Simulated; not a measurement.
# Sr2Ga2H2Si2, a composed functional: a self-consistent calculation at fixed positions

Program: an electronic-structure code (development build), plane waves with its own PAW datasets. The cell is strained, with displaced atoms. It was generated, and needn't be a real material.

## Input

Lengths are in Å, energies in eV and positions fractional. Keys for the starting density, mixing and convergence are left out.

```yaml
crystal:
  lattice:
    - [2.06158, 3.566342, -4.920202]
    - [-2.058583, 3.565008, 0.000288]
    - [2.061436, 3.567052, 4.920656]
  atoms:
    - { symbol: Sr, position: [0.953563, 0.038665, 0.01411] }
    - { symbol: Sr, position: [0.520527, 0.009736, 0.510881] }
    - { symbol: Ga, position: [0.06462, 0.648695, 0.61402] }
    - { symbol: Ga, position: [0.540644, 0.667635, 0.080692] }
    - { symbol: H, position: [0.368663, 0.657843, 0.283472] }
    - { symbol: H, position: [0.890137, 0.657467, 0.807204] }
    - { symbol: Si, position: [0.45919, 0.338193, 0.880119] }
    - { symbol: Si, position: [0.967277, 0.301387, 0.392109] }
kpoints:
  mp_grid: { grid: [3, 5, 3], shift: [0.0, 0.0, 0.0] }
magnetization:
  spin_polarized: false
scf:
  occupations: { method: fermi_dirac }
  lower_state_search: "off"
hamiltonian:
  pseudopotentials: { kind: paw }
  xc: { exchange: rpbe, correlation: pbe }
basis:
  ecutwfc: 420
```

## Result

- Free energy: -15991.1415 eV per cell, -1998.8927 eV per atom (its zero depends on the PAW datasets)
- Energy extrapolated to zero smearing: -15991.1374 eV per cell
- Valence electrons: 56
- k-points at the start of the run: 23
- Spin: not polarised

Electrons near each atom are the smooth valence density's integral over a sphere (radii in Å: Sr 1.40, Ga 1.40, H 0.66, Si 1.40). The spheres may overlap, only waves up to 11 Å⁻¹ are summed, and the values aren't ionic charges.

| Atom | Electrons |
|---|---|
| Sr 1 | 8.13 |
| Sr 2 | 8.09 |
| Ga 3 | 12.26 |
| Ga 4 | 12.25 |
| H 5 | 0.66 |
| H 6 | 0.69 |
| Si 7 | 3.54 |
| Si 8 | 3.36 |

Long-wave Fourier components of the smooth valence density, as its integral over the cell times exp(-iG·r), in electrons:

| h k l | d, Å | Re | Im |
|---|---|---|---|
| 0 0 1 | 5.778 | 1.35 | 1.94 |
| 1 0 0 | 5.778 | -0.69 | 1.37 |
| 1 0 -1 | 4.920 | -10.6 | -2.36 |
| 0 1 1 | 3.798 | -1.51 | -1.12 |
| 1 1 0 | 3.798 | 0.79 | 1.54 |
| 1 0 1 | 3.569 | -3.33 | 14.4 |
| 0 1 0 | 3.566 | -2.25 | 13.1 |
| 1 1 1 | 3.566 | 1.37 | -18.4 |
| 1 0 -2 | 2.981 | -2.16 | 3.63 |
| 2 0 -1 | 2.981 | -0.84 | 4.50 |
| 0 0 2 | 2.889 | 13.7 | -15.0 |
| 2 0 0 | 2.889 | 23.7 | -7.28 |
| 1 -1 -1 | 2.888 | 11.7 | 17.0 |
| 0 1 2 | 2.888 | 20.6 | 8.96 |

This state isn't known to be the ground state.
